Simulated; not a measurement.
# BaTiO3, PBE +U with spin-orbit coupling: a self-consistent calculation at fixed positions

Program: an electronic-structure code (development build), plane waves with its own PAW datasets. The cell is strained, with displaced atoms. It was generated, and needn't be a real material.

## Input

Lengths are in Å, energies in eV and positions fractional. Keys for the starting density, mixing and convergence are left out.

```yaml
crystal:
  lattice:
    - [-4.077472, -0.006697, -0.013734]
    - [0.005021, -2.895555, 2.887258]
    - [0.014536, 2.882959, 2.87469]
  atoms:
    - { symbol: Ba, position: [0.02217, 0.993321, 0.071792] }
    - { symbol: Ti, position: [0.484573, 0.496942, 0.467458], spin: 1, spin_axis: [0.00357, 0.70812, 0.70609] }
    - { symbol: O, position: [0.991677, 0.472014, 0.459934] }
    - { symbol: O, position: [0.48395, 0.961562, 0.503189] }
    - { symbol: O, position: [0.48101, 0.475243, 0.957816] }
kpoints:
  mp_grid: { grid: [5, 5, 5], shift: [0.0, 0.5, 0.0] }
magnetization:
  noncollinear: true
  spin_orbit: true
scf:
  occupations: { method: fermi_dirac }
hamiltonian:
  pseudopotentials: { kind: paw_fr }
  xc: pbe
  hubbard:
    projectors: all-electron-ortho-atomic
    sites: [{ species: Ti, l: d, u_eff: 2.22 }]
basis:
  ecutwfc: 420
```

## Result

- Free energy: -10161.8176 eV per cell, -2032.3635 eV per atom (its zero depends on the PAW datasets)
- Energy extrapolated to zero smearing: -10161.8176 eV per cell
- Valence electrons: 40
- k-points at the start of the run: 125
- Spin: spinor wavefunctions, with every site's spin moment under 0.01 μB

Electrons near each atom are the smooth valence density's integral over a sphere (radii in Å: Ba 1.40, Ti 1.40, O 0.95). The spheres may overlap, only waves up to 11 Å⁻¹ are summed, and the values aren't ionic charges.

| Atom | Electrons |
|---|---|
| Ba 1 | 7.47 |
| Ti 2 | 11.46 |
| O 3 | 5.70 |
| O 4 | 5.70 |
| O 5 | 5.67 |

Eigenvalues of the Hubbard occupation matrices (spin and orbital together):

- Ti 2 3d: 0.18 0.18 0.19 0.19 0.19 0.19 0.28 0.28 0.29 0.29

Long-wave Fourier components of the smooth valence density, as its integral over the cell times exp(-iG·r), in electrons:

| h k l | d, Å | Re | Im |
|---|---|---|---|
| 0 1 0 | 4.089 | -8.52 | -0.39 |
| 1 0 0 | 4.077 | -8.43 | -2.47 |
| 0 0 1 | 4.071 | -8.83 | -3.92 |
| 1 0 -1 | 2.891 | 5.61 | 2.31 |
| 1 -1 0 | 2.891 | 5.68 | 1.00 |
| 0 1 -1 | 2.889 | 5.35 | -0.77 |
| 1 1 0 | 2.884 | 5.81 | -0.81 |
| 0 1 1 | 2.881 | 5.34 | -0.72 |
| 1 0 1 | 2.871 | 5.29 | -2.34 |
| 1 1 -1 | 2.361 | 6.99 | 2.46 |
| 1 -1 -1 | 2.360 | 6.84 | -1.71 |
| 1 -1 1 | 2.354 | 6.98 | -2.03 |
| 1 1 1 | 2.345 | 6.12 | 2.02 |
| 0 2 0 | 2.045 | 14.6 | 3.79 |

This state isn't known to be the ground state.
